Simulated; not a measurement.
# Ag5S4PBr2, BLYP: a self-consistent calculation at fixed positions

Program: an electronic-structure code (development build), plane waves with its own PAW datasets. The cell is a known structure type with other elements put in, then strained and with its atoms displaced. It was generated, and needn't be a real material.

## Input

Lengths are in Å, energies in eV and positions fractional. Keys for the starting density, mixing and convergence are left out.

```yaml
crystal:
  lattice:
    - [-7.48176, 0.009495, 0.013913]
    - [-0.011781, -0.003561, 6.355554]
    - [-0.013018, 5.602095, 3.174621]
  atoms:
    - { symbol: Ag, position: [0.509652, 0.406826, 0.979353] }
    - { symbol: Ag, position: [0.766624, 0.673932, 0.367883] }
    - { symbol: Ag, position: [0.210468, 0.071392, 0.605542] }
    - { symbol: Ag, position: [0.227813, 0.696448, 0.354827] }
    - { symbol: Ag, position: [0.7629, 0.032227, 0.60488] }
    - { symbol: S, position: [0.993738, 0.397844, 0.703285] }
    - { symbol: S, position: [0.995258, 0.120895, 0.312764] }
    - { symbol: P, position: [0.978921, 0.480555, 0.97931] }
    - { symbol: S, position: [0.204686, 0.656018, 0.006701] }
    - { symbol: S, position: [0.789629, 0.629776, 0.013687] }
    - { symbol: Br, position: [0.479263, 0.917244, 0.364925] }
    - { symbol: Br, position: [0.491526, 0.278853, 0.633084] }
kpoints:
  mp_grid: { grid: [3, 3, 3], shift: [0.0, 0.0, 0.0] }
magnetization:
  spin_polarized: false
scf:
  occupations: { method: tetrahedron }
  lower_state_search: "off"
hamiltonian:
  pseudopotentials: { kind: paw }
  xc: blyp
basis:
  ecutwfc: 420
```

## Result

- Free energy: -48005.1370 eV per cell, -4000.4281 eV per atom (its zero depends on the PAW datasets)
- Valence electrons: 138
- k-points at the start of the run: 14
- Spin: not polarised

Electrons near each atom are the smooth valence density's integral over a sphere (radii in Å: Ag 1.40, S 1.32, P 1.39, Br 1.40). The spheres may overlap, only waves up to 11 Å⁻¹ are summed, and the values aren't ionic charges.

| Atom | Electrons |
|---|---|
| Ag 1 | 17.89 |
| Ag 2 | 18.01 |
| Ag 3 | 18.09 |
| Ag 4 | 18.14 |
| Ag 5 | 18.05 |
| S 6 | 5.40 |
| S 7 | 5.44 |
| P 8 | 5.79 |
| S 9 | 5.50 |
| S 10 | 5.91 |
| Br 11 | 6.24 |
| Br 12 | 6.18 |

Long-wave Fourier components of the smooth valence density, as its integral over the cell times exp(-iG·r), in electrons:

| h k l | d, Å | Re | Im |
|---|---|---|---|
| 1 0 0 | 7.482 | -2.22 | 1.41 |
| 0 0 1 | 5.604 | -28.7 | -2.90 |
| 0 1 0 | 5.531 | -1.69 | 8.84 |
| 0 1 1 | 5.526 | -4.72 | 6.65 |
| 1 0 1 | 4.491 | -14.6 | -1.01 |
| 1 0 -1 | 4.480 | -11.9 | 1.84 |
| 1 1 1 | 4.455 | 6.80 | 7.83 |
| 1 1 0 | 4.452 | 7.05 | 5.82 |
| 1 -1 0 | 4.444 | 9.81 | -11.1 |
| 1 -1 -1 | 4.435 | 3.66 | -17.1 |
| 2 0 0 | 3.741 | -29.5 | -4.89 |
| 0 1 -1 | 3.222 | -59.4 | -24.6 |
| 0 1 2 | 3.219 | -41.9 | -37.2 |
| 0 2 1 | 3.178 | -9.21 | 53.5 |

This state isn't known to be the ground state.
